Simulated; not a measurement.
# La2S4Rb2, PBE: a self-consistent calculation at fixed positions

Program: an electronic-structure code (development build), plane waves with its own PAW datasets. The cell is strained, with displaced atoms. It was generated, and needn't be a real material.

## Input

Lengths are in Å, energies in eV and positions fractional. Keys for the starting density, mixing and convergence are left out.

```yaml
crystal:
  lattice:
    - [6.557476, 3.804387, 0.193328]
    - [-2.209437, 3.845284, -0.118144]
    - [-1.92055, 1.205834, 7.825281]
  atoms:
    - { symbol: La, position: [0.257543, 0.266677, 0.495732] }
    - { symbol: La, position: [0.745725, 0.753763, 0.497893] }
    - { symbol: S, position: [0.110601, 0.638745, 0.698961] }
    - { symbol: S, position: [0.612844, 0.147132, 0.702293] }
    - { symbol: S, position: [0.377747, 0.84588, 0.303769] }
    - { symbol: S, position: [0.885362, 0.353235, 0.297321] }
    - { symbol: Rb, position: [0.006875, 0.990916, 0.993848] }
    - { symbol: Rb, position: [0.490696, 0.50324, 0.993588] }
kpoints:
  mp_grid: { grid: [3, 4, 3], shift: [0.5, 0.0, 0.0] }
magnetization:
  spin_polarized: false
scf:
  occupations: { method: fermi_dirac }
  lower_state_search: "off"
hamiltonian:
  pseudopotentials: { kind: paw }
  xc: pbe
basis:
  ecutwfc: 420
```

## Result

- Free energy: -22658.0618 eV per cell, -2832.2577 eV per atom (its zero depends on the PAW datasets)
- Energy extrapolated to zero smearing: -22658.0618 eV per cell
- Valence electrons: 64
- k-points at the start of the run: 19
- Spin: not polarised

Electrons near each atom are the smooth valence density's integral over a sphere (radii in Å: La 1.40, S 1.32, Rb 1.40). The spheres may overlap, only waves up to 11 Å⁻¹ are summed, and the values aren't ionic charges.

| Atom | Electrons |
|---|---|
| La 1 | 8.11 |
| La 2 | 8.09 |
| S 3 | 5.30 |
| S 4 | 5.30 |
| S 5 | 5.33 |
| S 6 | 5.28 |
| Rb 7 | 7.46 |
| Rb 8 | 7.46 |

Long-wave Fourier components of the smooth valence density, as its integral over the cell times exp(-iG·r), in electrons:

| h k l | d, Å | Re | Im |
|---|---|---|---|
| 0 0 1 | 7.901 | -9.58 | 0.29 |
| 1 0 0 | 7.539 | -0.39 | -0.90 |
| 1 0 -1 | 5.776 | 0.85 | -0.28 |
| 1 0 1 | 5.181 | 0.33 | -0.62 |
| 0 1 0 | 4.326 | -0.88 | 0.46 |
| 0 1 1 | 4.208 | 0.67 | 0.27 |
| 0 0 2 | 3.950 | 9.91 | 1.43 |
| 1 1 0 | 3.797 | 0.90 | 1.16 |
| 2 0 0 | 3.769 | 1.61 | 0.46 |
| 1 -1 -1 | 3.724 | 1.50 | -0.89 |
| 1 -1 0 | 3.708 | 6.81 | 0.51 |
| 1 0 -2 | 3.666 | -0.95 | -0.38 |
| 1 1 1 | 3.626 | 6.89 | -0.49 |
| 2 0 -1 | 3.555 | 6.65 | -1.29 |

This state isn't known to be the ground state.
